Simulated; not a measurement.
# V8Zr4, r2SCAN: a self-consistent calculation at fixed positions

Program: an electronic-structure code (development build), plane waves with its own PAW datasets. The cell is disordered. It was generated, and needn't be a real material.

## Input

Lengths are in Å, energies in eV and positions fractional. Keys for the starting density, mixing and convergence are left out.

```yaml
crystal:
  lattice:
    - [5.210248, 0.925455, 0.324624]
    - [-1.082979, 7.79136, -0.341934]
    - [-0.221061, -1.553007, 5.485288]
  atoms:
    - { symbol: V, position: [0.568753, 0.35212, 0.988022] }
    - { symbol: V, position: [0.337614, 0.520977, 0.699805] }
    - { symbol: V, position: [0.071572, 0.559529, 0.09673] }
    - { symbol: V, position: [0.772896, 0.031127, 0.476535] }
    - { symbol: V, position: [0.31846, 0.175283, 0.494642] }
    - { symbol: V, position: [0.905709, 0.363052, 0.666067] }
    - { symbol: V, position: [0.131736, 0.899367, 0.160167] }
    - { symbol: V, position: [0.545006, 0.701324, 0.119775] }
    - { symbol: Zr, position: [0.799818, 0.661573, 0.525345] }
    - { symbol: Zr, position: [0.309396, 0.833399, 0.580825] }
    - { symbol: Zr, position: [0.66072, 0.98952, 0.972312] }
    - { symbol: Zr, position: [0.129394, 0.158176, 0.929526] }
kpoints:
  mp_grid: { grid: [4, 3, 4], shift: [0.5, 0.5, 0.5] }
magnetization:
  spin_polarized: false
scf:
  occupations: { method: fermi_dirac }
  lower_state_search: "off"
hamiltonian:
  pseudopotentials: { kind: paw }
  xc: r2scan
basis:
  ecutwfc: 500
```

## Result

- Free energy: -40108.6976 eV per cell, -3342.3915 eV per atom (its zero depends on the PAW datasets)
- Energy extrapolated to zero smearing: -40108.4031 eV per cell
- Valence electrons: 152
- k-points at the start of the run: 24
- Spin: not polarised

Electrons near each atom are the smooth valence density's integral over a sphere (radii in Å: V 1.40, Zr 1.40). The spheres may overlap, only waves up to 11 Å⁻¹ are summed, and the values aren't ionic charges.

| Atom | Electrons |
|---|---|
| V 1 | 12.02 |
| V 2 | 12.15 |
| V 3 | 12.07 |
| V 4 | 12.09 |
| V 5 | 12.14 |
| V 6 | 12.22 |
| V 7 | 12.26 |
| V 8 | 12.22 |
| Zr 9 | 10.14 |
| Zr 10 | 10.28 |
| Zr 11 | 10.21 |
| Zr 12 | 10.23 |

Long-wave Fourier components of the smooth valence density, as its integral over the cell times exp(-iG·r), in electrons:

| h k l | d, Å | Re | Im |
|---|---|---|---|
| 0 1 0 | 7.494 | 1.23 | 2.71 |
| 0 0 1 | 5.431 | 3.40 | 7.42 |
| 1 0 0 | 5.298 | -1.95 | -6.35 |
| 0 1 -1 | 5.219 | -26.0 | 13.3 |
| 1 1 0 | 4.384 | 1.12 | -2.70 |
| 1 -1 0 | 4.270 | 0.25 | 4.63 |
| 0 1 1 | 3.872 | 9.93 | -10.4 |
| 1 0 -1 | 3.825 | -4.80 | 0.46 |
| 1 1 -1 | 3.786 | 7.44 | 2.14 |
| 1 0 1 | 3.761 | -2.94 | -3.88 |
| 0 2 0 | 3.747 | 7.78 | -4.11 |
| 1 -1 1 | 3.653 | -9.70 | -3.54 |
| 0 2 -1 | 3.648 | 10.9 | 4.89 |
| 1 1 1 | 3.130 | 12.1 | 2.25 |

This state isn't known to be the ground state.
